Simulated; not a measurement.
# MoF, PBE with spin-orbit coupling: a self-consistent calculation at fixed positions

Program: an electronic-structure code (development build), plane waves with its own PAW datasets. The cell is a known structure type with other elements put in, then strained and with its atoms displaced. It was generated, and needn't be a real material.

## Input

Lengths are in Å, energies in eV and positions fractional. Keys for the starting density, mixing and convergence are left out.

```yaml
crystal:
  lattice:
    - [3.138515, 0.000249, -0.049368]
    - [0.000249, 3.174117, -0.042102]
    - [-0.085572, -0.072977, 5.39419]
  atoms:
    - { symbol: Mo, position: [0.042817, 0.044476, 0.99693], spin: 2, spin_axis: [0.99988, 8.0e-05, -0.01573] }
    - { symbol: F, position: [0.53131, 0.331166, 0.433372] }
kpoints:
  mp_grid: { grid: [6, 6, 4], shift: [0.5, 0.0, 0.5] }
magnetization:
  noncollinear: true
  spin_orbit: true
scf:
  occupations: { method: fermi_dirac }
hamiltonian:
  pseudopotentials: { kind: paw_fr }
  xc: pbe
basis:
  ecutwfc: 420
```

## Result

- Free energy: -5759.9849 eV per cell, -2879.9924 eV per atom (its zero depends on the PAW datasets)
- Energy extrapolated to zero smearing: -5759.9326 eV per cell
- Valence electrons: 21
- k-points at the start of the run: 144
- Spin: spinor wavefunctions
- Total spin moment of the cell: about (2.6, 0.0, -0.3) μB

Electrons near each atom are the smooth valence density's integral over a sphere (radii in Å: Mo 1.40, F 0.96). The spheres may overlap, only waves up to 11 Å⁻¹ are summed, and the values aren't ionic charges. The spin moments are the program's own, under a smooth weight round each atom that overlaps its neighbours', so an atom can show some of a neighbour's spin and they needn't add up to the total.

| Atom | Electrons | Spin moment (x, y, z), μB |
|---|---|---|
| Mo 1 | 11.96 | 1.79, -0.02, -0.19 |
| F 2 | 6.51 | 0.01, 0.00, 0.00 |

Long-wave Fourier components of the smooth valence density, as its integral over the cell times exp(-iG·r), in electrons:

| h k l | d, Å | Re | Im |
|---|---|---|---|
| 0 0 1 | 5.391 | 5.12 | -2.50 |
| 0 1 0 | 3.173 | 4.82 | -7.10 |
| 1 0 0 | 3.137 | 2.02 | -0.99 |
| 0 1 -1 | 2.767 | 10.8 | 1.08 |
| 1 0 -1 | 2.750 | 10.9 | -4.96 |
| 0 1 1 | 2.703 | 7.07 | 3.33 |
| 0 0 2 | 2.695 | 10.7 | 4.17 |
| 1 0 1 | 2.675 | 11.5 | -0.55 |
| 1 -1 0 | 2.232 | 6.55 | -4.09 |
| 1 1 0 | 2.231 | 7.27 | 0.59 |
| 1 1 -1 | 2.092 | 0.30 | -4.30 |
| 0 1 -2 | 2.082 | 0.66 | -2.39 |
| 1 0 -2 | 2.077 | 2.57 | 2.02 |
| 1 -1 -1 | 2.064 | 5.09 | 3.98 |

This state isn't known to be the ground state.
